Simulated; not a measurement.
# K2H8B2, r2SCAN: a self-consistent calculation at fixed positions

Program: an electronic-structure code (development build), plane waves with its own PAW datasets. The cell is strained, with displaced atoms. It was generated, and needn't be a real material.

## Input

Lengths are in Å, energies in eV and positions fractional. Keys for the starting density, mixing and convergence are left out.

```yaml
crystal:
  lattice:
    - [4.53416, -0.001197, -0.004045]
    - [-0.001197, 4.547356, 0.00419]
    - [-0.005674, 0.005878, 6.397073]
  atoms:
    - { symbol: K, position: [0.754474, 0.255485, 0.272937] }
    - { symbol: K, position: [0.230954, 0.743456, 0.75689] }
    - { symbol: H, position: [0.220084, 0.560278, 0.131046] }
    - { symbol: H, position: [0.968223, 0.238865, 0.623926] }
    - { symbol: H, position: [0.262065, 0.952411, 0.154013] }
    - { symbol: H, position: [0.537572, 0.256994, 0.661503] }
    - { symbol: H, position: [0.728597, 0.477106, 0.850619] }
    - { symbol: H, position: [0.45277, 0.772955, 0.350703] }
    - { symbol: H, position: [0.773795, 0.032816, 0.85654] }
    - { symbol: H, position: [0.056244, 0.728989, 0.347978] }
    - { symbol: B, position: [0.713488, 0.248266, 0.732114] }
    - { symbol: B, position: [0.248835, 0.727581, 0.251764] }
kpoints:
  mp_grid: { grid: [4, 4, 3], shift: [0.0, 0.0, 0.5] }
magnetization:
  spin_polarized: false
scf:
  occupations: { method: gaussian, width: 0.0613 }
  lower_state_search: "off"
hamiltonian:
  pseudopotentials: { kind: paw }
  xc: r2scan
basis:
  ecutwfc: 500
```

## Result

- Free energy: -3528.2040 eV per cell, -294.0170 eV per atom (its zero depends on the PAW datasets)
- Energy extrapolated to zero smearing: -3528.2040 eV per cell
- Valence electrons: 32
- k-points at the start of the run: 26
- Spin: not polarised

Electrons near each atom are the smooth valence density's integral over a sphere (radii in Å: K 1.40, H 0.66, B 1.15). The spheres may overlap, only waves up to 11 Å⁻¹ are summed, and the values aren't ionic charges.

| Atom | Electrons |
|---|---|
| K 1 | 7.85 |
| K 2 | 7.84 |
| H 3 | 0.89 |
| H 4 | 0.72 |
| H 5 | 0.80 |
| H 6 | 1.06 |
| H 7 | 0.75 |
| H 8 | 0.84 |
| H 9 | 0.74 |
| H 10 | 0.91 |
| B 11 | 3.68 |
| B 12 | 4.04 |

Long-wave Fourier components of the smooth valence density, as the integral over the cell of the density times exp(-iG·r), in electrons:

| h k l | d, Å | Re | Im |
|---|---|---|---|
| 0 0 1 | 6.397 | -1.02 | -0.02 |
| 0 1 0 | 4.547 | -0.75 | 0.29 |
| 1 0 0 | 4.534 | 0.61 | -0.22 |
| 0 1 1 | 3.710 | -4.85 | 1.66 |
| 0 1 -1 | 3.703 | 4.78 | 1.39 |
| 1 0 -1 | 3.702 | -4.77 | -1.17 |
| 1 0 1 | 3.696 | 4.71 | -1.32 |
| 1 -1 0 | 3.212 | -15.6 | -0.66 |
| 1 1 0 | 3.210 | 15.4 | 1.13 |
| 0 0 2 | 3.199 | -15.2 | 1.63 |
| 1 -1 -1 | 2.873 | -0.12 | -0.83 |
| 1 1 1 | 2.869 | -1.93 | 0.32 |
| 1 1 -1 | 2.869 | 0.72 | 0.15 |
| 1 -1 1 | 2.867 | 1.58 | 0.72 |

This state isn't known to be the ground state.
